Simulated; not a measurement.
# Co8Sb8, PBE: a self-consistent calculation at fixed positions

Program: an electronic-structure code (development build), plane waves with its own PAW datasets. The cell is a known structure type with other elements put in, at an estimated volume. It was generated, and needn't be a real material.

## Input

Lengths are in Å, energies in eV and positions fractional. Keys for the starting density, mixing and convergence are left out.

```yaml
crystal:
  lattice:
    - [5.985293, 0.0, 0.0]
    - [0.0, 7.451295, 0.0]
    - [0.0, 0.0, 7.811298]
  atoms:
    - { symbol: Co, position: [0.4539, 0.1115, 0.8673] }
    - { symbol: Co, position: [0.0461, 0.8885, 0.3673] }
    - { symbol: Co, position: [0.9539, 0.3885, 0.1327] }
    - { symbol: Co, position: [0.5461, 0.6115, 0.6327] }
    - { symbol: Co, position: [0.5461, 0.8885, 0.1327] }
    - { symbol: Co, position: [0.9539, 0.1115, 0.6327] }
    - { symbol: Co, position: [0.0461, 0.6115, 0.8673] }
    - { symbol: Co, position: [0.4539, 0.3885, 0.3673] }
    - { symbol: Sb, position: [0.142, 0.0841, 0.1083] }
    - { symbol: Sb, position: [0.358, 0.9159, 0.6083] }
    - { symbol: Sb, position: [0.642, 0.4159, 0.8917] }
    - { symbol: Sb, position: [0.858, 0.5841, 0.3917] }
    - { symbol: Sb, position: [0.858, 0.9159, 0.8917] }
    - { symbol: Sb, position: [0.642, 0.0841, 0.3917] }
    - { symbol: Sb, position: [0.358, 0.5841, 0.1083] }
    - { symbol: Sb, position: [0.142, 0.4159, 0.6083] }
kpoints:
  mp_grid: { grid: [3, 3, 3], shift: [0.5, 0.5, 0.0] }
magnetization:
  spin_polarized: false
scf:
  occupations: { method: gaussian, width: 0.0241 }
  lower_state_search: "off"
hamiltonian:
  pseudopotentials: { kind: paw }
  xc: pbe
basis:
  ecutwfc: 420
```

## Result

- Free energy: -92875.2844 eV per cell, -5804.7053 eV per atom (its zero depends on the PAW datasets)
- Energy extrapolated to zero smearing: -92875.2839 eV per cell
- Valence electrons: 256
- k-points at the start of the run: 8
- Spin: not polarised

Electrons near each atom are the smooth valence density's integral over a sphere (radii in Å: Co 1.39, Sb 1.40). The spheres may overlap, only waves up to 11 Å⁻¹ are summed, and the values aren't ionic charges.

| Atom | Electrons |
|---|---|
| Co 1 | 16.46 |
| Co 2 | 16.46 |
| Co 3 | 16.46 |
| Co 4 | 16.46 |
| Co 5 | 16.46 |
| Co 6 | 16.46 |
| Co 7 | 16.46 |
| Co 8 | 16.46 |
| Sb 9 | 13.20 |
| Sb 10 | 13.20 |
| Sb 11 | 13.20 |
| Sb 12 | 13.20 |
| Sb 13 | 13.20 |
| Sb 14 | 13.20 |
| Sb 15 | 13.20 |
| Sb 16 | 13.20 |

Long-wave Fourier components of the smooth valence density, as the integral over the cell of the density times exp(-iG·r), in electrons:

| h k l | d, Å | Re | Im |
|---|---|---|---|
| 1 1 1 | 4.006 | -19.6 | 0.00 |
| 1 1 -1 | 4.006 | -19.6 | 0.00 |
| 1 -1 1 | 4.006 | -19.6 | 0.00 |
| 1 -1 -1 | 4.006 | -19.6 | 0.00 |
| 0 0 2 | 3.906 | 7.02 | 0.00 |
| 0 2 0 | 3.726 | 59.4 | 0.00 |
| 0 2 1 | 3.363 | 35.3 | 0.00 |
| 0 2 -1 | 3.363 | -35.3 | 0.00 |
| 1 0 2 | 3.271 | -27.8 | 0.00 |
| 1 0 -2 | 3.271 | 27.8 | 0.00 |
| 1 1 2 | 2.995 | -83.8 | 0.00 |
| 1 1 -2 | 2.995 | 83.8 | 0.00 |
| 1 -1 2 | 2.995 | 83.8 | 0.00 |
| 1 -1 -2 | 2.995 | -83.8 | 0.00 |

This state isn't known to be the ground state. Spin polarisation was switched off, and a magnetic state may lie much lower.
